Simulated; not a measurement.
# Hf2Zn4, PBE: a self-consistent calculation at fixed positions

Program: an electronic-structure code (development build), plane waves with its own PAW datasets. The cell matches entry 7221109 of the Crystallography Open Database, at 1.012 times its volume per atom.

## Input

Lengths are in Å, energies in eV and positions fractional. Keys for the starting density, mixing and convergence are left out.

```yaml
crystal:
  lattice:
    - [0.0, 3.674734, 3.674734]
    - [3.674734, 0.0, 3.674734]
    - [3.674734, 3.674734, 0.0]
  atoms:
    - { symbol: Hf, position: [0.0, 0.0, 0.0] }
    - { symbol: Hf, position: [0.25, 0.25, 0.25] }
    - { symbol: Zn, position: [0.625, 0.625, 0.625] }
    - { symbol: Zn, position: [0.125, 0.625, 0.625] }
    - { symbol: Zn, position: [0.625, 0.625, 0.125] }
    - { symbol: Zn, position: [0.625, 0.125, 0.625] }
kpoints:
  mp_grid: { grid: [4, 4, 4], shift: [0.0, 0.0, 0.0] }
magnetization:
  spin_polarized: false
scf:
  occupations: { method: fermi_dirac }
  lower_state_search: "off"
hamiltonian:
  pseudopotentials: { kind: paw }
  xc: pbe
basis:
  ecutwfc: 420
```

## Result

- Free energy: -44720.1516 eV per cell, -7453.3586 eV per atom (its zero depends on the PAW datasets)
- Energy extrapolated to zero smearing: -44720.0446 eV per cell
- Valence electrons: 100
- k-points at the start of the run: 8
- Spin: not polarised

Electrons near each atom are the smooth valence density's integral over a sphere (radii in Å: Hf 1.40, Zn 1.40). The spheres may overlap, only waves up to 11 Å⁻¹ are summed, and the values aren't ionic charges.

| Atom | Electrons |
|---|---|
| Hf 1 | 23.92 |
| Hf 2 | 23.92 |
| Zn 3 | 11.53 |
| Zn 4 | 11.53 |
| Zn 5 | 11.53 |
| Zn 6 | 11.53 |

Long-wave Fourier components of the smooth valence density, as its integral over the cell times exp(-iG·r), in electrons:

| h k l | d, Å | Re | Im |
|---|---|---|---|
| 0 0 1 | 4.243 | 6.87 | -6.87 |
| 0 1 0 | 4.243 | 6.87 | -6.87 |
| 1 0 0 | 4.243 | 6.87 | -6.87 |
| 1 1 1 | 4.243 | 6.87 | 6.87 |
| 0 1 -1 | 2.598 | 31.1 | 0.00 |
| 1 0 -1 | 2.598 | 31.1 | 0.00 |
| 1 1 2 | 2.598 | 31.1 | 0.00 |
| 1 2 1 | 2.598 | 31.1 | 0.00 |
| 1 -1 0 | 2.598 | 31.1 | 0.00 |
| 2 1 1 | 2.598 | 31.1 | 0.00 |
| 0 1 2 | 2.216 | 23.3 | 23.3 |
| 0 2 1 | 2.216 | 23.3 | 23.3 |
| 1 0 2 | 2.216 | 23.3 | 23.3 |
| 1 1 -1 | 2.216 | 23.3 | -23.3 |

This state isn't known to be the ground state.
